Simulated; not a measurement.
# F22Na2Zr4Ag2, r2SCAN: a self-consistent calculation at fixed positions

Program: an electronic-structure code (development build), plane waves with its own PAW datasets. The cell is disordered. It was generated, and needn't be a real material.

## Input

Lengths are in Å, energies in eV and positions fractional. Keys for the starting density, mixing and convergence are left out.

```yaml
crystal:
  lattice:
    - [8.74193, -2.374666, -1.616195]
    - [-0.162223, 7.174871, 1.088456]
    - [0.860974, 1.328422, 7.776798]
  atoms:
    - { symbol: F, position: [0.715786, 0.074528, 0.774185] }
    - { symbol: F, position: [0.385266, 0.402635, 0.713987] }
    - { symbol: F, position: [0.726585, 0.675028, 0.15784] }
    - { symbol: F, position: [0.638097, 0.399006, 0.162906] }
    - { symbol: F, position: [0.224476, 0.526896, 0.643218] }
    - { symbol: F, position: [0.118153, 0.648615, 0.440438] }
    - { symbol: F, position: [0.862367, 0.289787, 0.296722] }
    - { symbol: F, position: [0.698943, 0.985988, 0.483438] }
    - { symbol: Na, position: [0.533345, 0.687866, 0.874414] }
    - { symbol: Na, position: [0.012239, 0.680242, 0.106852] }
    - { symbol: F, position: [0.594073, 0.643302, 0.337661] }
    - { symbol: F, position: [0.472298, 0.179528, 0.277633] }
    - { symbol: F, position: [0.648419, 0.393453, 0.85864] }
    - { symbol: F, position: [0.394124, 0.300926, 0.052472] }
    - { symbol: F, position: [0.748526, 0.457742, 0.36893] }
    - { symbol: F, position: [0.994997, 0.542777, 0.646363] }
    - { symbol: Zr, position: [0.298513, 0.388206, 0.370808] }
    - { symbol: Zr, position: [0.974611, 0.946151, 0.403123] }
    - { symbol: Zr, position: [0.092871, 0.299165, 0.968456] }
    - { symbol: Zr, position: [0.654926, 0.041304, 0.120126] }
    - { symbol: F, position: [0.86606, 0.494842, 0.861089] }
    - { symbol: F, position: [0.508303, 0.634275, 0.548353] }
    - { symbol: F, position: [0.866321, 0.131209, 0.602184] }
    - { symbol: F, position: [0.360206, 0.79062, 0.184479] }
    - { symbol: F, position: [0.073299, 0.289244, 0.616894] }
    - { symbol: F, position: [0.736472, 0.600439, 0.531822] }
    - { symbol: F, position: [0.044556, 0.784585, 0.754227] }
    - { symbol: F, position: [0.885009, 0.973551, 0.880817] }
    - { symbol: Ag, position: [0.333107, 0.910188, 0.540924] }
    - { symbol: Ag, position: [0.313502, 0.031411, 0.888999] }
kpoints:
  mp_grid: { grid: [2, 3, 3], shift: [0.0, 0.5, 0.0] }
magnetization:
  spin_polarized: false
scf:
  occupations: { method: fermi_dirac, width: 0.0571 }
  lower_state_search: "off"
hamiltonian:
  pseudopotentials: { kind: paw }
  xc: r2scan
basis:
  ecutwfc: 500
```

## Result

- Free energy: -52734.6442 eV per cell, -1757.8215 eV per atom (its zero depends on the PAW datasets)
- Energy extrapolated to zero smearing: -52734.4920 eV per cell
- Valence electrons: 258
- k-points at the start of the run: 10
- Spin: not polarised

Electrons near each atom are the smooth valence density's integral over a sphere (radii in Å: F 0.96, Na 1.40, Zr 1.40, Ag 1.40). The spheres may overlap, only waves up to 11 Å⁻¹ are summed, and the values aren't ionic charges.

| Atom | Electrons |
|---|---|
| F 1 | 6.54 |
| F 2 | 6.57 |
| F 3 | 6.57 |
| F 4 | 6.52 |
| F 5 | 6.61 |
| F 6 | 6.60 |
| F 7 | 6.56 |
| F 8 | 6.54 |
| Na 9 | 8.10 |
| Na 10 | 8.12 |
| F 11 | 6.54 |
| F 12 | 6.60 |
| F 13 | 6.50 |
| F 14 | 6.61 |
| F 15 | 6.42 |
| F 16 | 6.50 |
| Zr 17 | 9.26 |
| Zr 18 | 9.26 |
| Zr 19 | 9.32 |
| Zr 20 | 9.19 |
| F 21 | 6.49 |
| F 22 | 6.52 |
| F 23 | 6.45 |
| F 24 | 6.62 |
| F 25 | 6.54 |
| F 26 | 6.48 |
| F 27 | 6.58 |
| F 28 | 6.55 |
| Ag 29 | 17.71 |
| Ag 30 | 17.72 |

Long-wave Fourier components of the smooth valence density, as its integral over the cell times exp(-iG·r), in electrons:

| h k l | d, Å | Re | Im |
|---|---|---|---|
| 1 0 0 | 8.768 | -9.01 | 0.92 |
| 0 0 1 | 7.544 | -15.8 | 9.38 |
| 0 1 0 | 6.618 | -5.88 | 1.64 |
| 1 -1 0 | 6.194 | -5.71 | -10.3 |
| 0 1 1 | 5.900 | 8.08 | -10.7 |
| 1 0 -1 | 5.777 | -25.7 | -8.89 |
| 1 0 1 | 5.662 | 10.6 | 20.5 |
| 1 -1 -1 | 5.648 | 13.9 | -16.4 |
| 1 1 0 | 4.682 | -2.63 | -10.7 |
| 2 0 0 | 4.384 | -11.0 | 13.8 |
| 0 1 -1 | 4.382 | 6.65 | -23.8 |
| 1 1 1 | 4.380 | -9.99 | 1.26 |
| 2 -1 0 | 4.252 | -22.1 | 16.6 |
| 1 -1 1 | 4.229 | -1.51 | -22.5 |

This state isn't known to be the ground state.
